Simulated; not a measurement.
# Ni2K2O6, r2SCAN: a self-consistent calculation at fixed positions

Program: an electronic-structure code (development build), plane waves with its own PAW datasets. The cell is a slab in vacuum. It was generated, and needn't be a real material.

## Input

Lengths are in Å, energies in eV and positions fractional. Keys for the starting density, mixing and convergence are left out.

```yaml
crystal:
  lattice:
    - [5.582479, 0.0, 0.0]
    - [0.841869, -3.082546, 0.0]
    - [0.0, 0.0, 22.98071252]
  atoms:
    - { symbol: Ni, position: [0.009054, 0.109501, 0.60908037], spin: 2.0 }
    - { symbol: Ni, position: [0.974352, 0.044879, 0.45845805], spin: 2.0 }
    - { symbol: K, position: [0.489768, 0.258848, 0.52937028] }
    - { symbol: K, position: [0.475725, 0.786114, 0.36987539] }
    - { symbol: O, position: [0.143252, 0.964611, 0.53690255] }
    - { symbol: O, position: [0.839989, 0.048829, 0.37402112] }
    - { symbol: O, position: [0.753375, 0.706436, 0.58393809] }
    - { symbol: O, position: [0.244675, 0.450047, 0.42627956] }
    - { symbol: O, position: [0.297658, 0.34784, 0.63012461] }
    - { symbol: O, position: [0.774752, 0.662205, 0.46380417] }
kpoints:
  mp_grid: { grid: [4, 6, 1], shift: [0.5, 0.0, 0.0] }
magnetization:
  spin_polarized: true
scf:
  occupations: { method: fermi_dirac }
hamiltonian:
  pseudopotentials: { kind: paw }
  xc: r2scan
efield:
  axis: 3
  dipole_correction: true
  amplitude: -0.041
basis:
  ecutwfc: 500
```

## Result

- Free energy: -18174.2607 eV per cell, -1817.4261 eV per atom (its zero depends on the PAW datasets)
- Energy extrapolated to zero smearing: -18174.2250 eV per cell
- Valence electrons: 90
- k-points at the start of the run: 12
- Spin: collinear
- Total spin moment of the cell: about 10.0 μB

Electrons near each atom are the smooth valence density's integral over a sphere (radii in Å: Ni 1.38, K 1.40, O 0.95). The spheres may overlap, only waves up to 11 Å⁻¹ are summed, and the values aren't ionic charges. The spin moments are the program's own, from other spheres that don't overlap.

| Atom | Electrons | Spin moment, μB |
|---|---|---|
| Ni 1 | 17.46 | 1.71 |
| Ni 2 | 17.71 | 1.84 |
| K 3 | 8.04 | 0.03 |
| K 4 | 8.00 | 0.02 |
| O 5 | 5.56 | 0.79 |
| O 6 | 5.36 | 1.06 |
| O 7 | 5.38 | 0.98 |
| O 8 | 5.41 | 0.99 |
| O 9 | 5.33 | 1.04 |
| O 10 | 5.54 | 0.80 |

Long-wave Fourier components of the smooth valence density, as its integral over the cell times exp(-iG·r), in electrons:

| h k l | d, Å | Re | Im |
|---|---|---|---|
| 0 0 1 | 22.981 | -76.4 | 2.35 |
| 0 0 2 | 11.490 | 42.7 | -3.41 |
| 0 0 3 | 7.660 | -6.05 | 1.89 |
| 0 0 4 | 5.745 | -17.5 | 2.88 |
| 1 0 0 | 5.385 | 23.5 | 0.67 |
| 1 0 1 | 5.243 | -16.3 | 5.79 |
| 1 0 -1 | 5.243 | -25.9 | -8.20 |
| 1 0 2 | 4.876 | 8.27 | -6.12 |
| 1 0 -2 | 4.876 | 20.8 | 10.8 |
| 0 0 5 | 4.596 | 21.4 | -10.1 |
| 1 0 3 | 4.405 | -1.57 | -0.90 |
| 1 0 -3 | 4.405 | -9.20 | -5.29 |
| 1 0 4 | 3.929 | -3.56 | 12.3 |
| 1 0 -4 | 3.929 | -3.80 | -6.93 |

This state isn't known to be the ground state.
